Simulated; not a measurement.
# O2H2Li2, LC-ωPBE: a self-consistent calculation at fixed positions

Program: an electronic-structure code (development build), plane waves with its own PAW datasets. The cell is strained, with displaced atoms. It was generated, and needn't be a real material.

## Input

Lengths are in Å, energies in eV and positions fractional. Keys for the starting density, mixing and convergence are left out.

```yaml
crystal:
  lattice:
    - [3.527484, 0.003058, 0.010334]
    - [0.003058, 3.461286, 0.022168]
    - [0.01263, 0.027094, 4.250183]
  atoms:
    - { symbol: O, position: [0.995625, 0.481607, 0.198869] }
    - { symbol: O, position: [0.534713, 0.978949, 0.783634] }
    - { symbol: H, position: [0.002054, 0.49948, 0.414767] }
    - { symbol: H, position: [0.51481, 0.989181, 0.584269] }
    - { symbol: Li, position: [0.991753, 0.997474, 0.022302] }
    - { symbol: Li, position: [0.513354, 0.504445, 0.982422] }
kpoints:
  mp_grid: { grid: [3, 3, 3], shift: [0, 0, 0] }
magnetization:
  spin_polarized: false
scf:
  occupations: { method: methfessel_paxton, width: 0.2585 }
hamiltonian:
  pseudopotentials: { kind: paw }
  xc: lc_wpbe
basis:
  ecutwfc: 420
```

## Result

The hybrid ran on the mesh above. Its free energy and density were then corrected to a 5×5×4 mesh, by adding the change that a PBE run showed between the two meshes.

- Free energy: -1582.5193 eV per cell, -263.7532 eV per atom (its zero depends on the PAW datasets)
- Valence electrons: 20
- k-points at the start of the run: 14
- Spin: not polarised

Electrons near each atom are the smooth valence density's integral over a sphere (radii in Å: O 0.95, H 0.66, Li 1.40). The spheres may overlap, only waves up to 11 Å⁻¹ are summed, and the values aren't ionic charges.

| Atom | Electrons |
|---|---|
| O 1 | 5.95 |
| O 2 | 6.01 |
| H 3 | 1.19 |
| H 4 | 1.42 |
| Li 5 | 3.89 |
| Li 6 | 3.83 |

Long-wave Fourier components of the smooth valence density, as its integral over the cell times exp(-iG·r), in electrons:

| h k l | d, Å | Re | Im |
|---|---|---|---|
| 0 0 1 | 4.250 | 6.16 | 0.12 |
| 1 0 0 | 3.527 | 0.11 | 1.57 |
| 0 1 0 | 3.461 | 0.00 | 0.21 |
| 1 0 1 | 2.722 | -0.36 | -8.79 |
| 1 0 -1 | 2.707 | 1.32 | 9.61 |
| 0 1 1 | 2.701 | -1.53 | 8.33 |
| 0 1 -1 | 2.667 | 0.59 | -8.20 |
| 1 1 0 | 2.473 | -5.23 | -0.28 |
| 1 -1 0 | 2.468 | -5.00 | 1.73 |
| 1 1 1 | 2.150 | 1.27 | -0.35 |
| 1 -1 -1 | 2.139 | 2.89 | 0.20 |
| 1 -1 1 | 2.130 | 1.15 | 0.26 |
| 1 1 -1 | 2.125 | 2.68 | 0.02 |
| 0 0 2 | 2.125 | -2.42 | -0.73 |

This state isn't known to be the ground state.
